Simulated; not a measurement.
# Hg2O6Na2, a composed functional: a self-consistent calculation at fixed positions

Program: an electronic-structure code (development build), plane waves with its own PAW datasets. The cell is a known structure type with other elements put in, then strained and with its atoms displaced. It was generated, and needn't be a real material.

## Input

Lengths are in Å, energies in eV and positions fractional. Keys for the starting density, mixing and convergence are left out.

```yaml
crystal:
  lattice:
    - [2.764533, 4.83439, -0.04666]
    - [-2.709574, 4.802659, 0.021259]
    - [-0.08334, -3.226389, 5.256176]
  atoms:
    - { symbol: Hg, position: [0.351112, 0.356764, 0.049492] }
    - { symbol: Hg, position: [0.637776, 0.66159, 0.937113] }
    - { symbol: O, position: [0.516647, 0.953213, 0.765864] }
    - { symbol: O, position: [0.304984, 0.488966, 0.818263] }
    - { symbol: O, position: [0.944841, 0.325728, 0.800164] }
    - { symbol: O, position: [0.43613, 0.080672, 0.239575] }
    - { symbol: O, position: [0.701008, 0.476061, 0.225247] }
    - { symbol: O, position: [0.106036, 0.701476, 0.239876] }
    - { symbol: Na, position: [0.127555, 0.131937, 0.417205] }
    - { symbol: Na, position: [0.875589, 0.85976, 0.586864] }
kpoints:
  mp_grid: { grid: [4, 4, 4], shift: [0.5, 0.5, 0.5] }
magnetization:
  spin_polarized: false
scf:
  occupations: { method: fermi_dirac }
  lower_state_search: "off"
hamiltonian:
  pseudopotentials: { kind: paw }
  xc: { exchange: r2scan, correlation: pbesol }
basis:
  ecutwfc: 500
```

## Result

- Free energy: -34068.8588 eV per cell, -3406.8859 eV per atom (its zero depends on the PAW datasets)
- Energy extrapolated to zero smearing: -34068.7978 eV per cell
- Valence electrons: 94
- k-points at the start of the run: 32
- Spin: not polarised

Electrons near each atom are the smooth valence density's integral over a sphere (radii in Å: Hg 1.40, O 0.95, Na 1.40). The spheres may overlap, only waves up to 11 Å⁻¹ are summed, and the values aren't ionic charges.

| Atom | Electrons |
|---|---|
| Hg 1 | 19.58 |
| Hg 2 | 18.87 |
| O 3 | 5.59 |
| O 4 | 5.82 |
| O 5 | 5.63 |
| O 6 | 5.53 |
| O 7 | 5.55 |
| O 8 | 5.61 |
| Na 9 | 8.47 |
| Na 10 | 8.25 |

Long-wave Fourier components of the smooth valence density, as its integral over the cell times exp(-iG·r), in electrons:

| h k l | d, Å | Re | Im |
|---|---|---|---|
| 0 0 1 | 5.246 | 23.7 | 0.71 |
| 1 1 -1 | 4.614 | -12.2 | 4.92 |
| 0 1 0 | 4.559 | -12.9 | -0.45 |
| 1 0 0 | 4.545 | -13.2 | -3.69 |
| 1 0 -1 | 4.131 | -14.8 | -0.93 |
| 1 1 0 | 4.100 | -15.0 | -0.38 |
| 0 1 -1 | 4.024 | -18.1 | -0.61 |
| 1 1 -2 | 3.055 | -26.9 | 2.82 |
| 0 1 1 | 3.055 | -31.5 | -0.98 |
| 1 0 1 | 3.003 | -32.2 | -1.93 |
| 2 1 -1 | 2.784 | 26.8 | 0.49 |
| 1 2 -1 | 2.756 | 23.3 | -4.81 |
| 1 -1 0 | 2.736 | 24.7 | 0.23 |
| 1 0 -2 | 2.659 | -2.00 | 0.68 |

This state isn't known to be the ground state.
